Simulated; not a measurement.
# CoZn, r2SCAN: a self-consistent calculation at fixed positions

Program: an electronic-structure code (development build), plane waves with its own PAW datasets. The cell is a known structure type with other elements put in, at an estimated volume. It was generated, and needn't be a real material.

## Input

Lengths are in Å, energies in eV and positions fractional. Keys for the starting density, mixing and convergence are left out.

```yaml
crystal:
  lattice:
    - [2.914169, 0.0, 0.0]
    - [0.0, 2.914169, 0.0]
    - [0.0, 0.0, 2.914169]
  atoms:
    - { symbol: Co, position: [0.0, 0.0, 0.0] }
    - { symbol: Zn, position: [0.5, 0.5, 0.5] }
kpoints:
  mp_grid: { grid: [6, 6, 6], shift: [0.5, 0.5, 0.5] }
magnetization:
  spin_polarized: false
scf:
  occupations: { method: fermi_dirac, width: 0.0467 }
  lower_state_search: "off"
hamiltonian:
  pseudopotentials: { kind: paw }
  xc: r2scan
basis:
  ecutwfc: 500
```

## Result

- Free energy: -8456.8068 eV per cell, -4228.4034 eV per atom (its zero depends on the PAW datasets)
- Energy extrapolated to zero smearing: -8456.7985 eV per cell
- Valence electrons: 29
- k-points at the start of the run: 10
- Spin: not polarised

Electrons near each atom are the smooth valence density's integral over a sphere (radii in Å: Co 1.39, Zn 1.40). The spheres may overlap, only waves up to 11 Å⁻¹ are summed, and the values aren't ionic charges.

| Atom | Electrons |
|---|---|
| Co 1 | 16.89 |
| Zn 2 | 11.84 |

Long-wave Fourier components of the smooth valence density, as the integral over the cell of the density times exp(-iG·r), in electrons:

| h k l | d, Å | Re | Im |
|---|---|---|---|
| 0 0 1 | 2.914 | 4.11 | 0.00 |
| 0 1 0 | 2.914 | 4.11 | 0.00 |
| 1 0 0 | 2.914 | 4.11 | 0.00 |
| 0 1 1 | 2.061 | 16.3 | 0.00 |
| 0 1 -1 | 2.061 | 16.3 | 0.00 |
| 1 0 1 | 2.061 | 16.3 | 0.00 |
| 1 0 -1 | 2.061 | 16.3 | 0.00 |
| 1 1 0 | 2.061 | 16.3 | 0.00 |
| 1 -1 0 | 2.061 | 16.3 | 0.00 |
| 1 1 1 | 1.683 | 2.68 | 0.00 |
| 1 1 -1 | 1.683 | 2.68 | 0.00 |
| 1 -1 1 | 1.683 | 2.68 | 0.00 |
| 1 -1 -1 | 1.683 | 2.68 | 0.00 |
| 0 0 2 | 1.457 | 11.5 | 0.00 |

This state isn't known to be the ground state. Spin polarisation was switched off, and a magnetic state may lie much lower.
